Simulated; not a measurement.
# Ta2O5, PBE: a self-consistent calculation at fixed positions

Program: an electronic-structure code (development build), plane waves with its own PAW datasets. The cell is strained, with displaced atoms. It was generated, and needn't be a real material.

## Input

Lengths are in Å, energies in eV and positions fractional. Keys for the starting density, mixing and convergence are left out.

```yaml
crystal:
  lattice:
    - [2.50550061, 2.32470575, -0.00605165]
    - [2.55595274, -2.38080638, 0.01258456]
    - [1.76397526, 0.00242394, -5.60574738]
  atoms:
    - { symbol: Ta, position: [0.19083877, 0.18910385, 0.7441274] }
    - { symbol: Ta, position: [0.74762405, 0.78254374, 0.27786442] }
    - { symbol: O, position: [0.35347729, 0.01394448, 0.05717178] }
    - { symbol: O, position: [0.96283284, 0.64743857, 0.91630705] }
    - { symbol: O, position: [0.78130191, 0.3938487, 0.67756241] }
    - { symbol: O, position: [0.59516645, 0.24099679, 0.32103411] }
    - { symbol: O, position: [0.19253714, 0.7842164, 0.50913187] }
kpoints:
  mp_grid: { grid: [5, 5, 3], shift: [0.0, 0.5, 0.5] }
magnetization:
  spin_polarized: false
scf:
  occupations: { method: fermi_dirac }
  lower_state_search: "off"
hamiltonian:
  pseudopotentials: { kind: paw }
  xc: pbe
basis:
  ecutwfc: 420
```

## Result

- Free energy: -22700.7478 eV per cell, -3242.9640 eV per atom (its zero depends on the PAW datasets)
- Energy extrapolated to zero smearing: -22700.7460 eV per cell
- Valence electrons: 56
- k-points at the start of the run: 38
- Spin: not polarised

Electrons near each atom are the smooth valence density's integral over a sphere (radii in Å: Ta 1.40, O 0.95). The spheres may overlap, only waves up to 11 Å⁻¹ are summed, and the values aren't ionic charges.

| Atom | Electrons |
|---|---|
| Ta 1 | 12.60 |
| Ta 2 | 12.15 |
| O 3 | 5.80 |
| O 4 | 5.79 |
| O 5 | 6.15 |
| O 6 | 6.06 |
| O 7 | 5.85 |

Long-wave Fourier components of the smooth valence density, as its integral over the cell times exp(-iG·r), in electrons:

| h k l | d, Å | Re | Im |
|---|---|---|---|
| 0 0 1 | 5.608 | -2.41 | 1.31 |
| 0 1 0 | 3.409 | 3.67 | 0.71 |
| 1 0 0 | 3.331 | 2.91 | 0.63 |
| 0 1 1 | 3.222 | 11.2 | -4.68 |
| 1 0 1 | 3.175 | 10.5 | 7.96 |
| 0 0 2 | 2.804 | -7.20 | 1.99 |
| 0 1 -1 | 2.679 | -5.34 | 5.58 |
| 1 0 -1 | 2.630 | -6.93 | -10.9 |
| 1 1 1 | 2.507 | -1.39 | -0.45 |
| 0 1 2 | 2.424 | -2.01 | 7.23 |
| 1 1 0 | 2.414 | -6.23 | -2.44 |
| 1 0 2 | 2.412 | -2.70 | -7.91 |
| 1 -1 0 | 2.352 | -2.47 | -13.0 |
| 1 1 2 | 2.180 | -3.64 | -0.37 |

This state isn't known to be the ground state.
